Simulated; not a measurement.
# H2BaGa2Ca3SnNb, LDA: a self-consistent calculation at fixed positions

Program: an electronic-structure code (development build), plane waves with its own PAW datasets. The cell is a stack of two films. It was generated, and needn't be a real material.

## Input

Lengths are in Å, energies in eV and positions fractional. Keys for the starting density, mixing and convergence are left out.

```yaml
crystal:
  lattice:
    - [4.758103, 0.017851, 0.010161]
    - [0.018549, 4.95209, 0.024932]
    - [0.020296, 0.047926, 9.585035]
  atoms:
    - { symbol: H, position: [0.130098, 0.801833, 0.070265] }
    - { symbol: H, position: [0.611614, 0.530118, 0.190709] }
    - { symbol: Ba, position: [0.134292, 0.730574, 0.319103] }
    - { symbol: Ga, position: [0.117929, 0.186623, 0.030674] }
    - { symbol: Ga, position: [0.659682, 0.27258, 0.19044] }
    - { symbol: Ca, position: [0.402843, 0.012327, 0.860686] }
    - { symbol: Ca, position: [0.38447, 0.468655, 0.58691] }
    - { symbol: Ca, position: [0.929417, 0.484847, 0.84747] }
    - { symbol: Sn, position: [0.960947, 0.06455, 0.582524] }
    - { symbol: Nb, position: [0.456779, 0.539334, 0.867692] }
kpoints:
  mp_grid: { grid: [4, 4, 2], shift: [0.0, 0.5, 0.5] }
magnetization:
  spin_polarized: false
scf:
  occupations: { method: fermi_dirac }
  lower_state_search: "off"
hamiltonian:
  pseudopotentials: { kind: paw }
  xc: lda
basis:
  ecutwfc: 420
```

## Result

- Free energy: -28857.5725 eV per cell, -2885.7573 eV per atom (its zero depends on the PAW datasets)
- Energy extrapolated to zero smearing: -28857.4620 eV per cell
- Valence electrons: 95
- k-points at the start of the run: 16
- Spin: not polarised

Electrons near each atom are the smooth valence density's integral over a sphere (radii in Å: H 0.66, Ba 1.40, Ga 1.40, Ca 1.40, Sn 1.40, Nb 1.40). The spheres may overlap, only waves up to 11 Å⁻¹ are summed, and the values aren't ionic charges.

| Atom | Electrons |
|---|---|
| H 1 | 0.58 |
| H 2 | 0.83 |
| Ba 3 | 7.40 |
| Ga 4 | 12.27 |
| Ga 5 | 12.30 |
| Ca 6 | 9.17 |
| Ca 7 | 8.65 |
| Ca 8 | 9.24 |
| Sn 9 | 12.29 |
| Nb 10 | 11.91 |

Long-wave Fourier components of the smooth valence density, as its integral over the cell times exp(-iG·r), in electrons:

| h k l | d, Å | Re | Im |
|---|---|---|---|
| 0 0 1 | 9.585 | 14.5 | 11.8 |
| 0 1 0 | 4.952 | -5.58 | -19.0 |
| 0 0 2 | 4.792 | 2.13 | 0.13 |
| 1 0 0 | 4.758 | 2.41 | -8.95 |
| 0 1 1 | 4.417 | -8.46 | -13.9 |
| 0 1 -1 | 4.381 | -0.36 | -5.37 |
| 1 0 1 | 4.269 | 1.16 | -5.89 |
| 1 0 -1 | 4.255 | -13.3 | -0.34 |
| 0 1 2 | 3.461 | -8.65 | -15.7 |
| 1 1 0 | 3.444 | 19.3 | -4.96 |
| 0 1 -2 | 3.427 | 26.1 | 3.76 |
| 1 -1 0 | 3.418 | 6.96 | 0.74 |
| 1 0 2 | 3.384 | 18.3 | -19.2 |
| 1 0 -2 | 3.369 | 4.78 | -3.91 |

This state isn't known to be the ground state.
